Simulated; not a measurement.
# MgPt6As4, LDA with spin-orbit coupling: a self-consistent calculation at fixed positions

Program: an electronic-structure code (development build), plane waves with its own PAW datasets. The cell is a known structure type with other elements put in, then strained and with its atoms displaced. It was generated, and needn't be a real material.

## Input

Lengths are in Å, energies in eV and positions fractional. Keys for the starting density, mixing and convergence are left out.

```yaml
crystal:
  lattice:
    - [3.706754, 6.461116, 0.056257]
    - [-3.772819, 6.499259, 0.032958]
    - [0.011574, 0.025588, 3.70475]
  atoms:
    - { symbol: Mg, position: [0.001314, 0.994657, 0.96976] }
    - { symbol: Pt, position: [0.520796, 0.923345, 0.022095] }
    - { symbol: Pt, position: [0.927184, 0.542448, 0.993881] }
    - { symbol: Pt, position: [0.524824, 0.541543, 0.002786] }
    - { symbol: Pt, position: [0.165885, 0.623463, 0.47683] }
    - { symbol: Pt, position: [0.600417, 0.213606, 0.537496] }
    - { symbol: Pt, position: [0.195559, 0.206223, 0.540566] }
    - { symbol: As, position: [0.361, 0.314411, 0.970209] }
    - { symbol: As, position: [0.799077, 0.35574, 0.503901] }
    - { symbol: As, position: [0.388805, 0.817053, 0.510333] }
    - { symbol: As, position: [0.837065, 0.80473, 0.482451] }
kpoints:
  mp_grid: { grid: [3, 3, 5], shift: [0.0, 0.5, 0.0] }
magnetization:
  noncollinear: true
  spin_orbit: true
scf:
  occupations: { method: fermi_dirac }
hamiltonian:
  pseudopotentials: { kind: paw_fr }
  xc: lda
basis:
  ecutwfc: 420
```

## Result

- Free energy: -94666.3266 eV per cell, -8606.0297 eV per atom (its zero depends on the PAW datasets)
- Energy extrapolated to zero smearing: -94666.2270 eV per cell
- Valence electrons: 178
- k-points at the start of the run: 23
- Spin: spinor wavefunctions, with every site's spin moment under 0.01 μB

Electrons near each atom are the smooth valence density's integral over a sphere (radii in Å: Mg 1.40, Pt 1.40, As 1.40). The spheres may overlap, only waves up to 11 Å⁻¹ are summed, and the values aren't ionic charges.

| Atom | Electrons |
|---|---|
| Mg 1 | 8.80 |
| Pt 2 | 17.18 |
| Pt 3 | 17.04 |
| Pt 4 | 17.15 |
| Pt 5 | 17.29 |
| Pt 6 | 17.44 |
| Pt 7 | 17.10 |
| As 8 | 14.79 |
| As 9 | 14.55 |
| As 10 | 14.50 |
| As 11 | 14.75 |

Long-wave Fourier components of the smooth valence density, as its integral over the cell times exp(-iG·r), in electrons:

| h k l | d, Å | Re | Im |
|---|---|---|---|
| 0 1 0 | 6.507 | -14.8 | -1.69 |
| 1 1 0 | 6.479 | -13.3 | 4.56 |
| 1 0 0 | 6.449 | -15.6 | -2.50 |
| 1 2 0 | 3.757 | -6.06 | -6.72 |
| 1 -1 0 | 3.740 | -7.91 | -8.89 |
| 2 1 0 | 3.724 | -8.75 | 12.0 |
| 0 0 1 | 3.704 | -14.4 | 6.22 |
| 0 2 0 | 3.253 | -11.2 | 7.79 |
| 2 2 0 | 3.240 | -1.01 | -5.54 |
| 1 1 1 | 3.235 | -9.16 | -5.05 |
| 1 0 1 | 3.229 | -10.6 | 1.23 |
| 2 0 0 | 3.225 | 11.9 | 10.0 |
| 0 1 1 | 3.221 | 1.82 | 5.99 |
| 0 1 -1 | 3.217 | -17.6 | 3.35 |

This state isn't known to be the ground state.
